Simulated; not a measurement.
# GdPd3B, a composed functional: a self-consistent calculation at fixed positions

Program: an electronic-structure code (development build), plane waves with its own PAW datasets. The cell is strained, with displaced atoms. It was generated, and needn't be a real material.

## Input

Lengths are in Å, energies in eV and positions fractional. Keys for the starting density, mixing and convergence are left out.

```yaml
crystal:
  lattice:
    - [4.172371, -0.039472, 0.043248]
    - [-0.039472, 4.026477, 0.006133]
    - [0.043248, 0.006133, 4.27856]
  atoms:
    - { symbol: Gd, position: [0.98727, 0.018174, 0.013577] }
    - { symbol: Pd, position: [0.000758, 0.477516, 0.502683] }
    - { symbol: Pd, position: [0.495853, 0.979433, 0.48571] }
    - { symbol: Pd, position: [0.506288, 0.493515, 0.992835] }
    - { symbol: B, position: [0.492088, 0.504785, 0.478444] }
kpoints:
  mp_grid: { grid: [4, 5, 4], shift: [0.5, 0.5, 0.5] }
magnetization:
  spin_polarized: false
scf:
  occupations: { method: fermi_dirac, width: 0.0868 }
  lower_state_search: "off"
hamiltonian:
  pseudopotentials: { kind: paw }
  xc: { exchange: slater, correlation: pbe }
basis:
  ecutwfc: 420
```

## Result

- Free energy: -29574.3439 eV per cell, -5914.8688 eV per atom (its zero depends on the PAW datasets)
- Energy extrapolated to zero smearing: -29573.9534 eV per cell
- Valence electrons: 75
- k-points at the start of the run: 40
- Spin: not polarised

Electrons near each atom are the smooth valence density's integral over a sphere (radii in Å: Gd 1.40, Pd 1.40, B 1.15). The spheres may overlap, only waves up to 11 Å⁻¹ are summed, and the values aren't ionic charges.

| Atom | Electrons |
|---|---|
| Gd 1 | 16.02 |
| Pd 2 | 17.63 |
| Pd 3 | 17.73 |
| Pd 4 | 17.58 |
| B 5 | 3.48 |

Long-wave Fourier components of the smooth valence density, as its integral over the cell times exp(-iG·r), in electrons:

| h k l | d, Å | Re | Im |
|---|---|---|---|
| 0 0 1 | 4.278 | -2.93 | -1.83 |
| 1 0 0 | 4.171 | -2.95 | 1.08 |
| 0 1 0 | 4.026 | -2.94 | -2.15 |
| 1 0 1 | 3.018 | 0.12 | 1.75 |
| 1 0 -1 | 2.956 | 0.05 | 1.70 |
| 0 1 1 | 2.937 | 0.21 | -3.97 |
| 0 1 -1 | 2.927 | 0.03 | 0.84 |
| 1 -1 0 | 2.925 | 0.14 | 4.04 |
| 1 1 0 | 2.869 | 0.39 | -3.58 |
| 1 -1 1 | 2.428 | 35.8 | -1.30 |
| 1 -1 -1 | 2.401 | 34.9 | -1.82 |
| 1 1 1 | 2.401 | 35.1 | 2.68 |
| 1 1 -1 | 2.365 | 34.8 | 2.14 |
| 0 0 2 | 2.139 | 31.7 | 0.83 |

This state isn't known to be the ground state.
